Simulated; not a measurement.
# Pt2Si, r2SCAN0: a self-consistent calculation at fixed positions

Program: an electronic-structure code (development build), plane waves with its own PAW datasets. The cell is strained, with displaced atoms. It was generated, and needn't be a real material.

## Input

Lengths are in Å, energies in eV and positions fractional. Keys for the starting density, mixing and convergence are left out.

```yaml
crystal:
  lattice:
    - [0.005164, 3.828931, 0.050036]
    - [4.215157, 0.005164, 0.022682]
    - [2.093031, 1.879261, -3.061386]
  atoms:
    - { symbol: Pt, position: [0.776459, 0.292371, 0.514922] }
    - { symbol: Pt, position: [0.292207, 0.770771, 0.448107] }
    - { symbol: Si, position: [0.991925, 0.971756, 0.024663] }
kpoints:
  mp_grid: { grid: [3, 3, 4], shift: [0, 0, 0] }
magnetization:
  spin_polarized: false
scf:
  occupations: { method: fermi_dirac }
hamiltonian:
  pseudopotentials: { kind: paw }
  xc: r2scan0
basis:
  ecutwfc: 500
```

## Result

The hybrid ran on the mesh above. Its free energy and density were then corrected to a 6×5×6 mesh, by adding the change that an r2SCAN run showed between the two meshes.

- Free energy: -25707.1489 eV per cell, -8569.0496 eV per atom (its zero depends on the PAW datasets)
- Valence electrons: 40
- k-points at the start of the run: 19
- Spin: not polarised

Electrons near each atom are the smooth valence density's integral over a sphere (radii in Å: Pt 1.40, Si 1.40). The spheres may overlap, only waves up to 11 Å⁻¹ are summed, and the values aren't ionic charges.

| Atom | Electrons |
|---|---|
| Pt 1 | 17.18 |
| Pt 2 | 17.23 |
| Si 3 | 3.97 |

Long-wave Fourier components of the smooth valence density, as the integral over the cell of the density times exp(-iG·r), in electrons:

| h k l | d, Å | Re | Im |
|---|---|---|---|
| 0 1 0 | 3.502 | -0.22 | 0.59 |
| 0 1 1 | 3.467 | 8.16 | -0.53 |
| 1 0 0 | 3.294 | 0.09 | 0.33 |
| 1 0 1 | 3.220 | -2.56 | 0.24 |
| 0 0 1 | 3.097 | -20.6 | -2.77 |
| 1 1 1 | 2.837 | -18.3 | 6.01 |
| 1 -1 0 | 2.830 | -19.6 | 0.24 |
| 1 1 0 | 2.120 | 12.9 | -5.64 |
| 0 2 1 | 2.107 | 12.7 | -3.61 |
| 1 -1 -1 | 2.101 | 13.1 | -1.75 |
| 1 -1 1 | 2.078 | 13.5 | 1.32 |
| 1 1 2 | 2.065 | 12.0 | -2.18 |
| 2 0 1 | 1.914 | 11.1 | -3.63 |
| 0 1 -1 | 1.862 | -1.77 | 0.53 |

This state isn't known to be the ground state.
